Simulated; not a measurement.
# Os2As4, a composed functional: a self-consistent calculation at fixed positions

Program: an electronic-structure code (development build), plane waves with its own PAW datasets. The cell is a known structure type with other elements put in, at an estimated volume. It was generated, and needn't be a real material.

## Input

Lengths are in Å, energies in eV and positions fractional. Keys for the starting density, mixing and convergence are left out.

```yaml
crystal:
  lattice:
    - [4.79671582, 0.0, 0.0]
    - [0.0, 5.84180744, 0.0]
    - [0.0, 0.0, 3.57268713]
  atoms:
    - { symbol: Os, position: [0.0, 0.0, 0.0] }
    - { symbol: Os, position: [0.5, 0.5, 0.5] }
    - { symbol: As, position: [0.2017, 0.3691, 0.0] }
    - { symbol: As, position: [0.7983, 0.6309, 0.0] }
    - { symbol: As, position: [0.7017, 0.1309, 0.5] }
    - { symbol: As, position: [0.2983, 0.8691, 0.5] }
kpoints:
  mp_grid: { grid: [4, 3, 5], shift: [0.0, 0.0, 0.0] }
magnetization:
  spin_polarized: false
scf:
  occupations: { method: tetrahedron }
  lower_state_search: "off"
hamiltonian:
  pseudopotentials: { kind: paw }
  xc: { exchange: { b88: 0.12, rpbe: 0.88 }, correlation: pbe }
basis:
  ecutwfc: 420
```

## Result

- Free energy: -42250.2281 eV per cell, -7041.7047 eV per atom (its zero depends on the PAW datasets)
- Valence electrons: 92
- k-points at the start of the run: 18
- Spin: not polarised

Electrons near each atom are the smooth valence density's integral over a sphere (radii in Å: Os 1.40, As 1.40). The spheres may overlap, only waves up to 11 Å⁻¹ are summed, and the values aren't ionic charges.

| Atom | Electrons |
|---|---|
| Os 1 | 15.38 |
| Os 2 | 15.38 |
| As 3 | 14.54 |
| As 4 | 14.54 |
| As 5 | 14.54 |
| As 6 | 14.54 |

Long-wave Fourier components of the smooth valence density, as its integral over the cell times exp(-iG·r), in electrons:

| h k l | d, Å | Re | Im |
|---|---|---|---|
| 1 1 0 | 3.707 | 12.6 | 0.00 |
| 1 -1 0 | 3.707 | 12.6 | 0.00 |
| 0 1 1 | 3.048 | -8.95 | 0.00 |
| 0 1 -1 | 3.048 | -8.95 | 0.00 |
| 0 2 0 | 2.921 | 14.7 | 0.00 |
| 1 0 1 | 2.865 | 29.1 | 0.00 |
| 1 0 -1 | 2.865 | 29.1 | 0.00 |
| 1 1 1 | 2.572 | -25.1 | 0.00 |
| 1 1 -1 | 2.572 | -25.1 | 0.00 |
| 1 -1 1 | 2.572 | 25.1 | 0.00 |
| 1 -1 -1 | 2.572 | 25.1 | 0.00 |
| 1 2 0 | 2.495 | 33.3 | 0.00 |
| 1 -2 0 | 2.495 | -33.3 | 0.00 |
| 2 0 0 | 2.398 | -14.1 | 0.00 |

This state isn't known to be the ground state.
